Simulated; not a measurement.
# Mn12Ga, PBE: a self-consistent calculation at fixed positions

Program: an electronic-structure code (development build), plane waves with its own PAW datasets. The system is an isolated atom, molecule or cluster in a periodic box.

## Input

Lengths are in Å, energies in eV and positions fractional. Keys for the starting density, mixing and convergence are left out.

```yaml
crystal:
  lattice:
    - [12.178533, 0.0, 0.0]
    - [0.0, 13.374847, 0.0]
    - [0.0, 0.0, 13.413366]
  atoms:
    - { symbol: Mn, position: [0.35640693, 0.62025977, 0.578359827] }
    - { symbol: Mn, position: [0.337815298, 0.430268704, 0.608894399] }
    - { symbol: Mn, position: [0.361116411, 0.592562839, 0.387687868] }
    - { symbol: Mn, position: [0.338282509, 0.399702786, 0.414048373] }
    - { symbol: Mn, position: [0.493196025, 0.525024838, 0.693283947] }
    - { symbol: Mn, position: [0.521763786, 0.692400626, 0.473193233] }
    - { symbol: Mn, position: [0.658403236, 0.596702369, 0.589600532] }
    - { symbol: Mn, position: [0.477325034, 0.307599374, 0.529187535] }
    - { symbol: Mn, position: [0.634823121, 0.40431996, 0.613778493] }
    - { symbol: Ga, position: [0.499123047, 0.499238127, 0.499012589] }
    - { symbol: Mn, position: [0.498888121, 0.469596691, 0.306716053] }
    - { symbol: Mn, position: [0.662184702, 0.567851249, 0.396168706] }
    - { symbol: Mn, position: [0.639018218, 0.377324402, 0.420580988] }
kpoints:
  mp_grid: { grid: [1, 1, 1], shift: [0.0, 0.0, 0.0] }
magnetization:
  spin_polarized: false
scf:
  occupations: { method: fermi_dirac }
  lower_state_search: "off"
hamiltonian:
  pseudopotentials: { kind: paw }
  xc: pbe
basis:
  ecutwfc: 420
```

## Result

- Free energy: -50528.8756 eV per cell, -3886.8366 eV per atom (its zero depends on the PAW datasets)
- Energy extrapolated to zero smearing: -50527.8277 eV per cell
- Valence electrons: 193
- k-points at the start of the run: 1
- Spin: not polarised

Electrons near each atom are the smooth valence density's integral over a sphere (radii in Å: Mn 1.40, Ga 1.40). The spheres may overlap, only waves up to 11 Å⁻¹ are summed, and the values aren't ionic charges.

| Atom | Electrons |
|---|---|
| Mn 1 | 14.17 |
| Mn 2 | 14.18 |
| Mn 3 | 14.18 |
| Mn 4 | 14.15 |
| Mn 5 | 14.18 |
| Mn 6 | 14.14 |
| Mn 7 | 14.15 |
| Mn 8 | 14.18 |
| Mn 9 | 14.18 |
| Ga 10 | 12.44 |
| Mn 11 | 14.16 |
| Mn 12 | 14.16 |
| Mn 13 | 14.18 |

Long-wave Fourier components of the smooth valence density, as its integral over the cell times exp(-iG·r), in electrons:

| h k l | d, Å | Re | Im |
|---|---|---|---|
| 0 0 1 | 13.413 | -148 | 0.81 |
| 0 1 0 | 13.375 | -148 | -1.38 |
| 1 0 0 | 12.178 | -139 | -1.55 |
| 0 1 1 | 9.471 | 109 | 0.07 |
| 0 1 -1 | 9.471 | 109 | 1.43 |
| 1 0 1 | 9.017 | 105 | 0.31 |
| 1 0 -1 | 9.017 | 105 | 1.57 |
| 1 1 0 | 9.005 | 105 | 2.57 |
| 1 -1 0 | 9.005 | 106 | 0.10 |
| 1 1 1 | 7.476 | -74.4 | -0.96 |
| 1 1 -1 | 7.476 | -74.2 | -1.89 |
| 1 -1 1 | 7.476 | -76.0 | 0.52 |
| 1 -1 -1 | 7.476 | -76.2 | -0.63 |
| 0 0 2 | 6.707 | 55.3 | -0.66 |

This state isn't known to be the ground state.
